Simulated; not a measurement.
# Cs2Cu4Cl6, a composed functional: a self-consistent calculation at fixed positions

Program: an electronic-structure code (development build), plane waves with its own PAW datasets. The cell matches entry 7246301 of the Crystallography Open Database, at 1.000 times its volume per atom.

## Input

Lengths are in Å, energies in eV and positions fractional. Keys for the starting density, mixing and convergence are left out.

```yaml
crystal:
  lattice:
    - [4.748199, 5.942347, 0.0]
    - [4.748199, -5.942347, 0.0]
    - [0.0, 0.0, -5.593409]
  atoms:
    - { symbol: Cs, position: [0.6846, 0.3154, 0.75] }
    - { symbol: Cs, position: [0.3154, 0.6846, 0.25] }
    - { symbol: Cu, position: [0.8358, 0.8358, 0.0] }
    - { symbol: Cu, position: [0.1642, 0.1642, 0.5] }
    - { symbol: Cu, position: [0.1642, 0.1642, 0.0] }
    - { symbol: Cu, position: [0.8358, 0.8358, 0.5] }
    - { symbol: Cl, position: [0.1133, 0.8867, 0.75] }
    - { symbol: Cl, position: [0.8867, 0.1133, 0.25] }
    - { symbol: Cl, position: [0.5992, 0.831, 0.75] }
    - { symbol: Cl, position: [0.4008, 0.169, 0.25] }
    - { symbol: Cl, position: [0.831, 0.5992, 0.25] }
    - { symbol: Cl, position: [0.169, 0.4008, 0.75] }
kpoints:
  mp_grid: { grid: [3, 3, 3], shift: [0.0, 0.0, 0.5] }
magnetization:
  spin_polarized: false
scf:
  occupations: { method: fermi_dirac }
  lower_state_search: "off"
hamiltonian:
  pseudopotentials: { kind: paw }
  xc: { exchange: r2scan, correlation: pbe }
basis:
  ecutwfc: 500
```

## Result

- Free energy: -44409.0870 eV per cell, -3700.7573 eV per atom (its zero depends on the PAW datasets)
- Energy extrapolated to zero smearing: -44409.0870 eV per cell
- Valence electrons: 136
- k-points at the start of the run: 8
- Spin: not polarised

Electrons near each atom are the smooth valence density's integral over a sphere (radii in Å: Cs 1.40, Cu 1.40, Cl 1.28). The spheres may overlap, only waves up to 11 Å⁻¹ are summed, and the values aren't ionic charges.

| Atom | Electrons |
|---|---|
| Cs 1 | 6.69 |
| Cs 2 | 6.69 |
| Cu 3 | 18.52 |
| Cu 4 | 18.52 |
| Cu 5 | 18.52 |
| Cu 6 | 18.52 |
| Cl 7 | 6.30 |
| Cl 8 | 6.30 |
| Cl 9 | 6.32 |
| Cl 10 | 6.32 |
| Cl 11 | 6.32 |
| Cl 12 | 6.32 |

Long-wave Fourier components of the smooth valence density, as its integral over the cell times exp(-iG·r), in electrons:

| h k l | d, Å | Re | Im |
|---|---|---|---|
| 0 1 0 | 7.419 | 36.7 | 0.00 |
| 1 0 0 | 7.419 | 36.7 | 0.00 |
| 1 -1 0 | 5.942 | 65.7 | 0.00 |
| 1 1 0 | 4.748 | -29.7 | 0.00 |
| 0 1 1 | 4.466 | -0.22 | 0.00 |
| 0 1 -1 | 4.466 | 0.22 | 0.00 |
| 1 0 1 | 4.466 | 0.22 | 0.00 |
| 1 0 -1 | 4.466 | -0.22 | 0.00 |
| 1 -1 1 | 4.073 | -2.88 | 0.00 |
| 1 -1 -1 | 4.073 | 2.88 | 0.00 |
| 0 2 0 | 3.709 | -36.2 | 0.00 |
| 2 0 0 | 3.709 | -36.2 | 0.00 |
| 1 -2 0 | 3.656 | 37.6 | 0.00 |
| 2 -1 0 | 3.656 | 37.6 | 0.00 |

This state isn't known to be the ground state.
